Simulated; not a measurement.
# Yb2Cr2O8, r2SCAN: a self-consistent calculation at fixed positions

Program: an electronic-structure code (development build), plane waves with its own PAW datasets. The cell is a slab in vacuum. It was generated, and needn't be a real material.

## Input

Lengths are in Å, energies in eV and positions fractional. Keys for the starting density, mixing and convergence are left out.

```yaml
crystal:
  lattice:
    - [5.99773, 0.0, 0.0]
    - [1.830403, -5.617907, 0.0]
    - [0.0, 0.0, 20.56699591]
  atoms:
    - { symbol: Yb, position: [0.388011, 0.354161, 0.5867165] }
    - { symbol: Yb, position: [0.559098, 0.54645, 0.4132835] }
    - { symbol: Cr, position: [0.164851, 0.15105, 0.47264537] }
    - { symbol: Cr, position: [0.767016, 0.775213, 0.53186462] }
    - { symbol: O, position: [0.273712, 0.903734, 0.43301171] }
    - { symbol: O, position: [0.613576, 0.579981, 0.53284065] }
    - { symbol: O, position: [0.91302, 0.26753, 0.43219808] }
    - { symbol: O, position: [0.802636, 0.79667, 0.44989758] }
    - { symbol: O, position: [0.676366, 0.021359, 0.57016037] }
    - { symbol: O, position: [0.139888, 0.116149, 0.55336188] }
    - { symbol: O, position: [0.021823, 0.658426, 0.56661816] }
    - { symbol: O, position: [0.338758, 0.334575, 0.47012782] }
kpoints:
  mp_grid: { grid: [3, 3, 1], shift: [0.5, 0.0, 0.0] }
magnetization:
  spin_polarized: false
scf:
  occupations: { method: fermi_dirac }
  lower_state_search: standard
hamiltonian:
  pseudopotentials: { kind: paw }
  xc: r2scan
efield:
  axis: 3
  dipole_correction: true
  amplitude: 0.237
basis:
  ecutwfc: 500
```

## Result

- Free energy: -38931.2316 eV per cell, -3244.2693 eV per atom (its zero depends on the PAW datasets)
- Energy extrapolated to zero smearing: -38931.1117 eV per cell
- Valence electrons: 124
- k-points at the start of the run: 5
- Spin: not polarised

Electrons near each atom are the smooth valence density's integral over a sphere (radii in Å: Yb 1.40, Cr 1.40, O 0.95). The spheres may overlap, only waves up to 11 Å⁻¹ are summed, and the values aren't ionic charges.

| Atom | Electrons |
|---|---|
| Yb 1 | 22.01 |
| Yb 2 | 22.00 |
| Cr 3 | 16.37 |
| Cr 4 | 16.72 |
| O 5 | 5.76 |
| O 6 | 5.73 |
| O 7 | 5.71 |
| O 8 | 5.63 |
| O 9 | 5.82 |
| O 10 | 5.66 |
| O 11 | 5.72 |
| O 12 | 5.71 |

Long-wave Fourier components of the smooth valence density, as its integral over the cell times exp(-iG·r), in electrons:

| h k l | d, Å | Re | Im |
|---|---|---|---|
| 0 0 1 | 20.567 | -113 | 0.62 |
| 0 0 2 | 10.284 | 82.3 | -1.11 |
| 0 0 3 | 6.856 | -41.6 | 1.35 |
| 1 0 0 | 5.703 | -22.4 | -2.72 |
| 0 1 0 | 5.618 | -19.0 | -7.31 |
| 1 0 1 | 5.495 | 23.4 | 3.04 |
| 1 0 -1 | 5.495 | 13.0 | 1.31 |
| 0 1 1 | 5.419 | 21.5 | 8.80 |
| 0 1 -1 | 5.419 | 8.83 | 3.22 |
| 0 0 4 | 5.142 | 1.51 | -1.29 |
| 1 0 2 | 4.987 | -14.6 | -2.00 |
| 1 0 -2 | 4.987 | 0.59 | 0.53 |
| 0 1 2 | 4.930 | -14.9 | -7.04 |
| 0 1 -2 | 4.930 | 4.35 | 1.81 |

This state isn't known to be the ground state.
